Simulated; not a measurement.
# Rh4Be4, a composed functional: a self-consistent calculation at fixed positions

Program: an electronic-structure code (development build), plane waves with its own PAW datasets. The cell is a known structure type with other elements put in, then strained and with its atoms displaced. It was generated, and needn't be a real material.

## Input

Lengths are in Å, energies in eV and positions fractional. Keys for the starting density, mixing and convergence are left out.

```yaml
crystal:
  lattice:
    - [4.797, -0.03715, -0.043196]
    - [-0.023665, 3.035811, 0.011988]
    - [-0.046116, 0.020092, 5.132618]
  atoms:
    - { symbol: Rh, position: [0.073469, 0.265148, 0.212103] }
    - { symbol: Rh, position: [0.430078, 0.776651, 0.700434] }
    - { symbol: Rh, position: [0.562183, 0.236684, 0.281117] }
    - { symbol: Rh, position: [0.955859, 0.821497, 0.774317] }
    - { symbol: Be, position: [0.2206, 0.258103, 0.554545] }
    - { symbol: Be, position: [0.289658, 0.768424, 0.064989] }
    - { symbol: Be, position: [0.696149, 0.251988, 0.91168] }
    - { symbol: Be, position: [0.772977, 0.742825, 0.424195] }
kpoints:
  mp_grid: { grid: [3, 4, 2], shift: [0, 0, 0] }
magnetization:
  spin_polarized: false
scf:
  occupations: { method: cold, width: 0.0735 }
hamiltonian:
  pseudopotentials: { kind: paw }
  xc: { exchange: pbesol, correlation: pbesol, exx: { coeff: 0.259 } }
basis:
  ecutwfc: 420
```

## Result

The hybrid ran on the mesh above. Its free energy and density were then corrected to a 4×6×4 mesh, by adding the change that a PBEsol run showed between the two meshes.

- Free energy: -25796.7381 eV per cell, -3224.5923 eV per atom (its zero depends on the PAW datasets)
- Valence electrons: 76
- k-points at the start of the run: 14
- Spin: not polarised

Electrons near each atom are the smooth valence density's integral over a sphere (radii in Å: Rh 1.40, Be 1.31). The spheres may overlap, only waves up to 11 Å⁻¹ are summed, and the values aren't ionic charges.

| Atom | Electrons |
|---|---|
| Rh 1 | 17.20 |
| Rh 2 | 17.31 |
| Rh 3 | 17.28 |
| Rh 4 | 17.16 |
| Be 5 | 4.44 |
| Be 6 | 3.88 |
| Be 7 | 3.46 |
| Be 8 | 3.91 |

Long-wave Fourier components of the smooth valence density, as its integral over the cell times exp(-iG·r), in electrons:

| h k l | d, Å | Re | Im |
|---|---|---|---|
| 0 0 1 | 5.132 | -1.72 | -0.18 |
| 1 0 0 | 4.796 | 0.08 | -3.07 |
| 1 0 -1 | 3.536 | 8.38 | -1.59 |
| 1 0 1 | 3.473 | 9.91 | 1.32 |
| 0 1 0 | 3.035 | 6.48 | -1.17 |
| 0 1 1 | 2.622 | -35.2 | 3.83 |
| 0 1 -1 | 2.604 | 34.7 | -7.51 |
| 1 -1 0 | 2.583 | 0.01 | 1.07 |
| 0 0 2 | 2.566 | -32.2 | -3.21 |
| 1 1 0 | 2.547 | 1.87 | 1.14 |
| 2 0 0 | 2.398 | 22.8 | -1.88 |
| 1 -1 -1 | 2.322 | 2.90 | -1.51 |
| 1 -1 1 | 2.292 | 2.75 | 1.86 |
| 1 1 -1 | 2.284 | -1.56 | -4.73 |

This state isn't known to be the ground state.
